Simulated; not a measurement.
# Er4As4Te4, r2SCAN: a self-consistent calculation at fixed positions

Program: an electronic-structure code (development build), plane waves with its own PAW datasets. The cell is strained, with displaced atoms. It was generated, and needn't be a real material.

## Input

Lengths are in Å, energies in eV and positions fractional. Keys for the starting density, mixing and convergence are left out.

```yaml
crystal:
  lattice:
    - [7.466359, -0.001026, -0.00532]
    - [-0.000552, 4.017042, 0.002363]
    - [-0.006968, 0.005751, 9.856987]
  atoms:
    - { symbol: Er, position: [0.258002, 0.331985, 0.333248] }
    - { symbol: Er, position: [0.24982, 0.765261, 0.841589] }
    - { symbol: Er, position: [0.762199, 0.235196, 0.173874] }
    - { symbol: Er, position: [0.762224, 0.794016, 0.674551] }
    - { symbol: As, position: [0.074106, 0.279633, 0.038132] }
    - { symbol: As, position: [0.439787, 0.754859, 0.551283] }
    - { symbol: As, position: [0.612733, 0.319293, 0.432777] }
    - { symbol: As, position: [0.888176, 0.834176, 0.973108] }
    - { symbol: Te, position: [0.070353, 0.262072, 0.651785] }
    - { symbol: Te, position: [0.465419, 0.748859, 0.155537] }
    - { symbol: Te, position: [0.639279, 0.28405, 0.84439] }
    - { symbol: Te, position: [0.954085, 0.644992, 0.392846] }
kpoints:
  mp_grid: { grid: [3, 5, 2], shift: [0.5, 0.0, 0.5] }
magnetization:
  spin_polarized: false
scf:
  occupations: { method: fermi_dirac }
  lower_state_search: standard
hamiltonian:
  pseudopotentials: { kind: paw }
  xc: r2scan
basis:
  ecutwfc: 500
```

## Result

- Free energy: -95835.3264 eV per cell, -7986.2772 eV per atom (its zero depends on the PAW datasets)
- Energy extrapolated to zero smearing: -95834.5996 eV per cell
- Valence electrons: 212
- k-points at the start of the run: 15
- Spin: not polarised

Electrons near each atom are the smooth valence density's integral over a sphere (radii in Å: Er 1.40, As 1.40, Te 1.40). The spheres may overlap, only waves up to 11 Å⁻¹ are summed, and the values aren't ionic charges.

| Atom | Electrons |
|---|---|
| Er 1 | 20.07 |
| Er 2 | 19.90 |
| Er 3 | 20.11 |
| Er 4 | 20.16 |
| As 5 | 14.23 |
| As 6 | 14.06 |
| As 7 | 14.08 |
| As 8 | 14.21 |
| Te 9 | 14.25 |
| Te 10 | 14.27 |
| Te 11 | 14.30 |
| Te 12 | 14.28 |

Long-wave Fourier components of the smooth valence density, as its integral over the cell times exp(-iG·r), in electrons:

| h k l | d, Å | Re | Im |
|---|---|---|---|
| 0 0 1 | 9.857 | -1.24 | 0.03 |
| 1 0 0 | 7.466 | 5.20 | 12.5 |
| 1 0 -1 | 5.956 | 15.6 | -2.54 |
| 1 0 1 | 5.948 | 10.9 | 8.98 |
| 0 0 2 | 4.928 | -7.17 | 3.14 |
| 1 0 -2 | 4.116 | -17.9 | -0.07 |
| 1 0 2 | 4.111 | 34.3 | -0.45 |
| 0 1 0 | 4.017 | -11.9 | -0.93 |
| 2 0 0 | 3.733 | -21.8 | -3.64 |
| 0 1 1 | 3.721 | -18.3 | 14.5 |
| 0 1 -1 | 3.719 | 49.6 | -17.8 |
| 1 -1 0 | 3.538 | -4.44 | 20.1 |
| 1 1 0 | 3.537 | 6.40 | 0.60 |
| 2 0 -1 | 3.493 | -21.7 | 9.67 |

This state isn't known to be the ground state.
